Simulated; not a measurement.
# Si6V10, PBE: a self-consistent calculation at fixed positions

Program: an electronic-structure code (development build), plane waves with its own PAW datasets. The cell is disordered. It was generated, and needn't be a real material.

## Input

Lengths are in Å, energies in eV and positions fractional. Keys for the starting density, mixing and convergence are left out.

```yaml
crystal:
  lattice:
    - [5.852115, -0.774853, 0.962708]
    - [-0.581333, 5.675903, -0.071156]
    - [-0.522526, 0.581593, 6.858788]
  atoms:
    - { symbol: Si, position: [0.427683, 0.366447, 0.045344] }
    - { symbol: Si, position: [0.827713, 0.787814, 0.923641] }
    - { symbol: Si, position: [0.851255, 0.735914, 0.395953] }
    - { symbol: Si, position: [0.005249, 0.87475, 0.642386] }
    - { symbol: Si, position: [0.17723, 0.197019, 0.468343] }
    - { symbol: Si, position: [0.873424, 0.141538, 0.267799] }
    - { symbol: V, position: [0.42475, 0.308301, 0.712561] }
    - { symbol: V, position: [0.568038, 0.844848, 0.601565] }
    - { symbol: V, position: [0.091905, 0.506745, 0.820788] }
    - { symbol: V, position: [0.470317, 0.540107, 0.341636] }
    - { symbol: V, position: [0.077614, 0.546967, 0.198372] }
    - { symbol: V, position: [0.728344, 0.180448, 0.95717] }
    - { symbol: V, position: [0.43528, 0.771792, 0.969059] }
    - { symbol: V, position: [0.473134, 0.0769, 0.29196] }
    - { symbol: V, position: [0.137603, 0.009246, 0.067929] }
    - { symbol: V, position: [0.829323, 0.284528, 0.575178] }
kpoints:
  mp_grid: { grid: [3, 3, 3], shift: [0.0, 0.0, 0.5] }
magnetization:
  spin_polarized: false
scf:
  occupations: { method: fermi_dirac, width: 0.0614 }
  lower_state_search: "off"
hamiltonian:
  pseudopotentials: { kind: paw }
  xc: pbe
basis:
  ecutwfc: 420
```

## Result

- Free energy: -32931.7974 eV per cell, -2058.2373 eV per atom (its zero depends on the PAW datasets)
- Energy extrapolated to zero smearing: -32931.6868 eV per cell
- Valence electrons: 154
- k-points at the start of the run: 14
- Spin: not polarised

Electrons near each atom are the smooth valence density's integral over a sphere (radii in Å: Si 1.40, V 1.40). The spheres may overlap, only waves up to 11 Å⁻¹ are summed, and the values aren't ionic charges.

| Atom | Electrons |
|---|---|
| Si 1 | 4.18 |
| Si 2 | 3.92 |
| Si 3 | 4.07 |
| Si 4 | 4.15 |
| Si 5 | 4.27 |
| Si 6 | 4.23 |
| V 7 | 12.34 |
| V 8 | 12.34 |
| V 9 | 12.31 |
| V 10 | 12.52 |
| V 11 | 12.47 |
| V 12 | 12.55 |
| V 13 | 12.63 |
| V 14 | 12.61 |
| V 15 | 12.61 |
| V 16 | 12.49 |

Long-wave Fourier components of the smooth valence density, as its integral over the cell times exp(-iG·r), in electrons:

| h k l | d, Å | Re | Im |
|---|---|---|---|
| 0 0 1 | 6.850 | 8.23 | -0.15 |
| 1 0 0 | 5.793 | -15.9 | -4.90 |
| 0 1 0 | 5.525 | -2.36 | -9.97 |
| 1 0 1 | 4.649 | 1.85 | -12.8 |
| 1 -1 0 | 4.579 | -20.6 | 14.2 |
| 0 1 1 | 4.526 | 11.6 | 1.77 |
| 1 0 -1 | 4.228 | 19.8 | -13.3 |
| 0 1 -1 | 4.106 | 0.36 | 9.46 |
| 1 -1 -1 | 3.818 | -1.03 | 0.78 |
| 1 -1 1 | 3.796 | -18.3 | -4.13 |
| 1 1 0 | 3.594 | -0.14 | 4.85 |
| 0 0 2 | 3.425 | -0.16 | -3.18 |
| 1 1 1 | 3.359 | 4.69 | 0.20 |
| 1 0 2 | 3.081 | 2.68 | 5.18 |

This state isn't known to be the ground state.
